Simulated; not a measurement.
# NaCrS2, a composed functional: a self-consistent calculation at fixed positions

Program: an electronic-structure code (development build), plane waves with its own PAW datasets. The cell matches entry 9012108 of the Crystallography Open Database, at 1.047 times its volume per atom.

## Input

Lengths are in Å, energies in eV and positions fractional. Keys for the starting density, mixing and convergence are left out.

```yaml
crystal:
  lattice:
    - [3.611118, 0.0, 0.0]
    - [-1.805559, 3.127327, 0.0]
    - [-1.805559, 1.042442, 6.554868]
  atoms:
    - { symbol: Na, position: [0.5, 0.5, 0.5] }
    - { symbol: Cr, position: [0.0, 0.0, 0.0] }
    - { symbol: S, position: [0.2667, 0.7333, 0.8001] }
    - { symbol: S, position: [0.7333, 0.2667, 0.1999] }
kpoints:
  mp_grid: { grid: [4, 4, 2], shift: [0, 0, 0] }
magnetization:
  spin_polarized: false
scf:
  occupations: { method: fermi_dirac }
hamiltonian:
  pseudopotentials: { kind: paw }
  xc:
    exchange: hjs_pbesol
    correlation: pbesol
    exx: { coeff: 0.29, omega: 0.269 }
basis:
  ecutwfc: 420
```

## Result

The hybrid ran on the mesh above. Its free energy and density were then corrected to a 6×6×3 mesh, by adding the change that a PBEsol run showed between the two meshes.

- Free energy: -6621.6055 eV per cell, -1655.4014 eV per atom (its zero depends on the PAW datasets)
- Valence electrons: 35
- k-points at the start of the run: 14
- Spin: not polarised

Electrons near each atom are the smooth valence density's integral over a sphere (radii in Å: Na 1.40, Cr 1.40, S 1.32). The spheres may overlap, only waves up to 11 Å⁻¹ are summed, and the values aren't ionic charges.

| Atom | Electrons |
|---|---|
| Na 1 | 8.28 |
| Cr 2 | 13.20 |
| S 3 | 5.39 |
| S 4 | 5.39 |

Long-wave Fourier components of the smooth valence density, as its integral over the cell times exp(-iG·r), in electrons:

| h k l | d, Å | Re | Im |
|---|---|---|---|
| 0 0 1 | 6.555 | 7.58 | 0.00 |
| 0 0 2 | 3.277 | 11.7 | 0.00 |
| 0 1 0 | 3.088 | 2.12 | 0.00 |
| 1 0 0 | 3.088 | 2.12 | 0.00 |
| 1 -1 -1 | 3.088 | 2.11 | 0.00 |
| 0 1 1 | 2.980 | 10.7 | 0.00 |
| 1 -1 0 | 2.980 | 10.7 | 0.00 |
| 1 0 -1 | 2.980 | 10.7 | 0.00 |
| 1 0 1 | 2.639 | 18.4 | 0.00 |
| 1 -1 -2 | 2.639 | 18.5 | 0.00 |
| 0 1 -1 | 2.639 | 18.4 | 0.00 |
| 1 -1 1 | 2.448 | 0.22 | 0.00 |
| 0 1 2 | 2.448 | 0.30 | 0.00 |
| 1 0 -2 | 2.448 | 0.30 | 0.00 |

This state isn't known to be the ground state.
